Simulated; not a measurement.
# Pd2Se2Hg, PBE: a self-consistent calculation at fixed positions

Program: an electronic-structure code (development build), plane waves with its own PAW datasets. The cell is a known structure type with other elements put in, then strained and with its atoms displaced. It was generated, and needn't be a real material.

## Input

Lengths are in Å, energies in eV and positions fractional. Keys for the starting density, mixing and convergence are left out.

```yaml
crystal:
  lattice:
    - [0.001267, 3.618329, -0.000228]
    - [3.615062, 0.001267, -0.000242]
    - [1.808637, 1.810242, -7.036532]
  atoms:
    - { symbol: Pd, position: [0.32049, 0.34441, 0.34105] }
    - { symbol: Pd, position: [0.654021, 0.659505, 0.653227] }
    - { symbol: Se, position: [0.149684, 0.14527, 0.715186] }
    - { symbol: Se, position: [0.866049, 0.865128, 0.299231] }
    - { symbol: Hg, position: [0.004497, 0.031921, 0.002306] }
kpoints:
  mp_grid: { grid: [5, 5, 3], shift: [0.5, 0.0, 0.5] }
magnetization:
  spin_polarized: false
scf:
  occupations: { method: fermi_dirac }
  lower_state_search: "off"
hamiltonian:
  pseudopotentials: { kind: paw }
  xc: pbe
basis:
  ecutwfc: 420
```

## Result

- Free energy: -38693.0707 eV per cell, -7738.6141 eV per atom (its zero depends on the PAW datasets)
- Energy extrapolated to zero smearing: -38693.0346 eV per cell
- Valence electrons: 88
- k-points at the start of the run: 38
- Spin: not polarised

Electrons near each atom are the smooth valence density's integral over a sphere (radii in Å: Pd 1.40, Se 1.40, Hg 1.40). The spheres may overlap, only waves up to 11 Å⁻¹ are summed, and the values aren't ionic charges.

| Atom | Electrons |
|---|---|
| Pd 1 | 17.39 |
| Pd 2 | 17.40 |
| Se 3 | 15.97 |
| Se 4 | 15.82 |
| Hg 5 | 19.49 |

Long-wave Fourier components of the smooth valence density, as its integral over the cell times exp(-iG·r), in electrons:

| h k l | d, Å | Re | Im |
|---|---|---|---|
| 0 0 1 | 7.036 | -7.95 | -0.24 |
| 0 0 2 | 3.518 | -16.5 | 1.09 |
| 1 0 1 | 3.505 | 16.4 | -3.04 |
| 1 0 0 | 3.504 | 15.9 | -2.19 |
| 0 1 1 | 3.502 | 17.2 | -4.09 |
| 0 1 0 | 3.501 | 14.5 | -3.10 |
| 1 0 2 | 2.865 | 14.6 | 4.67 |
| 1 0 -1 | 2.865 | 15.1 | 1.32 |
| 0 1 2 | 2.864 | 14.1 | 0.25 |
| 0 1 -1 | 2.863 | 15.1 | -3.13 |
| 1 1 1 | 2.558 | 49.6 | -3.28 |
| 1 -1 0 | 2.557 | 50.0 | 3.40 |
| 1 1 2 | 2.404 | -8.46 | -2.84 |
| 1 1 0 | 2.404 | -2.36 | -2.56 |

This state isn't known to be the ground state.
